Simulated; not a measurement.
# Ir2Li2I, BLYP: a self-consistent calculation at fixed positions

Program: an electronic-structure code (development build), plane waves with its own PAW datasets. The cell is a crystal's, with a point defect. It was generated, and needn't be a real material.

## Input

Lengths are in Å, energies in eV and positions fractional. Keys for the starting density, mixing and convergence are left out.

```yaml
crystal:
  lattice:
    - [4.719866, 2.73911, -0.001993]
    - [-1.598256, 2.782356, -0.002978]
    - [1.561622, 2.755498, 5.221721]
  atoms:
    - { symbol: Ir, position: [0.989458, 0.998737, 0.003209] }
    - { symbol: Ir, position: [0.507427, 0.510759, 0.982501] }
    - { symbol: Li, position: [0.405443, 0.730313, 0.512712] }
    - { symbol: Li, position: [0.879641, 0.240968, 0.535307] }
    - { symbol: I, position: [0.190417, 0.754197, 0.267764] }
kpoints:
  mp_grid: { grid: [4, 6, 4], shift: [0.0, 0.5, 0.5] }
magnetization:
  spin_polarized: false
scf:
  occupations: { method: fermi_dirac }
  lower_state_search: "off"
hamiltonian:
  pseudopotentials: { kind: paw }
  xc: blyp
basis:
  ecutwfc: 420
```

## Result

- Free energy: -31855.8918 eV per cell, -6371.1784 eV per atom (its zero depends on the PAW datasets)
- Energy extrapolated to zero smearing: -31855.8280 eV per cell
- Valence electrons: 57
- k-points at the start of the run: 48
- Spin: not polarised

Electrons near each atom are the smooth valence density's integral over a sphere (radii in Å: Ir 1.40, Li 1.40, I 1.40). The spheres may overlap, only waves up to 11 Å⁻¹ are summed, and the values aren't ionic charges.

| Atom | Electrons |
|---|---|
| Ir 1 | 15.88 |
| Ir 2 | 16.23 |
| Li 3 | 2.84 |
| Li 4 | 3.34 |
| I 5 | 16.11 |

Long-wave Fourier components of the smooth valence density, as its integral over the cell times exp(-iG·r), in electrons:

| h k l | d, Å | Re | Im |
|---|---|---|---|
| 0 0 1 | 5.224 | 21.9 | -11.8 |
| 1 0 0 | 4.838 | 4.74 | -10.7 |
| 1 0 1 | 4.836 | -13.0 | -3.77 |
| 0 1 0 | 3.069 | 0.07 | 11.1 |
| 0 1 1 | 3.066 | 10.5 | -1.94 |
| 1 0 -1 | 2.937 | 9.02 | 6.62 |
| 1 0 2 | 2.935 | -1.05 | 8.09 |
| 1 1 1 | 2.771 | 18.6 | -5.84 |
| 1 -1 0 | 2.761 | 7.70 | 0.06 |
| 2 0 1 | 2.728 | 11.3 | 5.33 |
| 0 0 2 | 2.612 | 11.2 | 2.39 |
| 1 1 0 | 2.450 | 25.7 | 0.19 |
| 1 1 2 | 2.446 | 8.98 | -3.06 |
| 1 -1 1 | 2.442 | 14.7 | 6.21 |

This state isn't known to be the ground state.
